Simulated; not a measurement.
# Li4In4O8, PBE: a self-consistent calculation at fixed positions

Program: an electronic-structure code (development build), plane waves with its own PAW datasets. The cell is a slab in vacuum. It was generated, and needn't be a real material.

## Input

Lengths are in Å, energies in eV and positions fractional. Keys for the starting density, mixing and convergence are left out.

```yaml
crystal:
  lattice:
    - [5.679512, 0.0, 0.0]
    - [-0.034059, -7.061356, 0.0]
    - [0.0, 0.0, 18.065791]
  atoms:
    - { symbol: Li, position: [0.584275, 0.381988, 0.196504] }
    - { symbol: Li, position: [0.58034, 0.115702, 0.03143] }
    - { symbol: Li, position: [0.061592, 0.617735, 0.136253] }
    - { symbol: Li, position: [0.07387, 0.875282, 0.304849] }
    - { symbol: In, position: [0.058936, 0.388956, 0.309849] }
    - { symbol: In, position: [0.077514, 0.143013, 0.133551] }
    - { symbol: In, position: [0.566483, 0.614775, 0.025892] }
    - { symbol: In, position: [0.553698, 0.86739, 0.195753] }
    - { symbol: O, position: [0.190763, 0.126649, 0.031222] }
    - { symbol: O, position: [0.199077, 0.379995, 0.191756] }
    - { symbol: O, position: [0.680032, 0.884635, 0.302507] }
    - { symbol: O, position: [0.666548, 0.624142, 0.13456] }
    - { symbol: O, position: [0.670335, 0.372989, 0.303342] }
    - { symbol: O, position: [0.662407, 0.109726, 0.14179] }
    - { symbol: O, position: [0.172199, 0.646067, 0.022907] }
    - { symbol: O, position: [0.179679, 0.869698, 0.189772] }
kpoints:
  mp_grid: { grid: [3, 3, 1], shift: [0.5, 0.0, 0.0] }
magnetization:
  spin_polarized: false
scf:
  occupations: { method: fermi_dirac }
  lower_state_search: "off"
hamiltonian:
  pseudopotentials: { kind: paw }
  xc: pbe
basis:
  ecutwfc: 420
```

## Result

- Free energy: -27743.0067 eV per cell, -1733.9379 eV per atom (its zero depends on the PAW datasets)
- Energy extrapolated to zero smearing: -27742.8112 eV per cell
- Valence electrons: 112
- k-points at the start of the run: 5
- Spin: not polarised

Electrons near each atom are the smooth valence density's integral over a sphere (radii in Å: Li 1.40, In 1.40, O 0.95). The spheres may overlap, only waves up to 11 Å⁻¹ are summed, and the values aren't ionic charges.

| Atom | Electrons |
|---|---|
| Li 1 | 2.99 |
| Li 2 | 2.56 |
| Li 3 | 2.85 |
| Li 4 | 2.45 |
| In 5 | 11.24 |
| In 6 | 11.59 |
| In 7 | 11.34 |
| In 8 | 11.66 |
| O 9 | 5.48 |
| O 10 | 5.55 |
| O 11 | 5.43 |
| O 12 | 5.61 |
| O 13 | 5.37 |
| O 14 | 5.58 |
| O 15 | 5.34 |
| O 16 | 5.57 |

Long-wave Fourier components of the smooth valence density, as its integral over the cell times exp(-iG·r), in electrons:

| h k l | d, Å | Re | Im |
|---|---|---|---|
| 0 0 1 | 18.066 | 45.4 | -77.3 |
| 0 0 2 | 9.033 | -18.9 | -35.1 |
| 0 1 0 | 7.061 | -1.73 | 0.62 |
| 0 1 1 | 6.577 | -1.35 | 3.86 |
| 0 1 -1 | 6.577 | 5.14 | 8.88 |
| 0 0 3 | 6.022 | 0.62 | -1.42 |
| 1 0 0 | 5.679 | -2.29 | -1.60 |
| 0 1 2 | 5.563 | -2.83 | -5.86 |
| 0 1 -2 | 5.563 | -9.14 | 17.2 |
| 1 0 1 | 5.418 | -5.44 | -8.26 |
| 1 0 -1 | 5.418 | -9.76 | -5.10 |
| 1 0 2 | 4.808 | -9.86 | -0.36 |
| 1 0 -2 | 4.808 | 0.20 | -11.8 |
| 0 1 3 | 4.582 | -20.7 | -0.26 |

This state isn't known to be the ground state.
